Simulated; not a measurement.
# K2Yb2Si2S8, PBE: a self-consistent calculation at fixed positions

Program: an electronic-structure code (development build), plane waves with its own PAW datasets. The cell is disordered. It was generated, and needn't be a real material.

## Input

Lengths are in Å, energies in eV and positions fractional. Keys for the starting density, mixing and convergence are left out.

```yaml
crystal:
  lattice:
    - [6.632004, -0.985971, -0.311373]
    - [0.099743, 6.739249, -0.055016]
    - [0.01087, 1.202493, 8.172995]
  atoms:
    - { symbol: K, position: [0.656511, 0.381114, 0.656433] }
    - { symbol: K, position: [0.156283, 0.077529, 0.241449] }
    - { symbol: Yb, position: [0.67839, 0.916809, 0.460114] }
    - { symbol: Yb, position: [0.125489, 0.128068, 0.684854] }
    - { symbol: Si, position: [0.60973, 0.339837, 0.267053] }
    - { symbol: Si, position: [0.113899, 0.698782, 0.891723] }
    - { symbol: S, position: [0.846926, 0.67694, 0.216901] }
    - { symbol: S, position: [0.619629, 0.60647, 0.967395] }
    - { symbol: S, position: [0.814991, 0.070699, 0.951426] }
    - { symbol: S, position: [0.27311, 0.695027, 0.613779] }
    - { symbol: S, position: [0.514786, 0.891497, 0.105304] }
    - { symbol: S, position: [0.315342, 0.543384, 0.146434] }
    - { symbol: S, position: [0.089685, 0.479638, 0.404533] }
    - { symbol: S, position: [0.502575, 0.917783, 0.795504] }
kpoints:
  mp_grid: { grid: [3, 3, 3], shift: [0.0, 0.5, 0.5] }
magnetization:
  spin_polarized: false
scf:
  occupations: { method: fermi_dirac }
  lower_state_search: "off"
hamiltonian:
  pseudopotentials: { kind: paw }
  xc: pbe
basis:
  ecutwfc: 420
```

## Result

- Free energy: -39151.5660 eV per cell, -2796.5404 eV per atom (its zero depends on the PAW datasets)
- Energy extrapolated to zero smearing: -39151.3801 eV per cell
- Valence electrons: 122
- k-points at the start of the run: 14
- Spin: not polarised

Electrons near each atom are the smooth valence density's integral over a sphere (radii in Å: K 1.40, Yb 1.40, Si 1.40, S 1.32). The spheres may overlap, only waves up to 11 Å⁻¹ are summed, and the values aren't ionic charges.

| Atom | Electrons |
|---|---|
| K 1 | 7.86 |
| K 2 | 7.86 |
| Yb 3 | 21.94 |
| Yb 4 | 21.93 |
| Si 5 | 2.82 |
| Si 6 | 2.73 |
| S 7 | 5.10 |
| S 8 | 5.11 |
| S 9 | 5.13 |
| S 10 | 5.15 |
| S 11 | 5.16 |
| S 12 | 5.13 |
| S 13 | 5.11 |
| S 14 | 5.20 |

Long-wave Fourier components of the smooth valence density, as its integral over the cell times exp(-iG·r), in electrons:

| h k l | d, Å | Re | Im |
|---|---|---|---|
| 0 0 1 | 8.173 | -20.3 | 7.92 |
| 1 0 0 | 6.646 | -1.51 | 4.67 |
| 0 1 0 | 6.625 | 27.5 | 3.31 |
| 0 1 1 | 5.509 | 0.62 | 11.6 |
| 1 0 -1 | 5.284 | -12.7 | -12.0 |
| 1 0 1 | 5.037 | 7.39 | 0.05 |
| 1 -1 0 | 5.013 | 16.8 | 21.7 |
| 0 1 -1 | 4.847 | -28.1 | -5.06 |
| 1 -1 -1 | 4.557 | -6.87 | -18.1 |
| 1 1 0 | 4.425 | -11.0 | -13.2 |
| 0 0 2 | 4.086 | -4.71 | -12.2 |
| 1 -1 1 | 4.037 | 0.97 | -5.28 |
| 1 1 1 | 3.983 | 31.0 | 8.07 |
| 1 1 -1 | 3.805 | -5.09 | -16.6 |

This state isn't known to be the ground state.
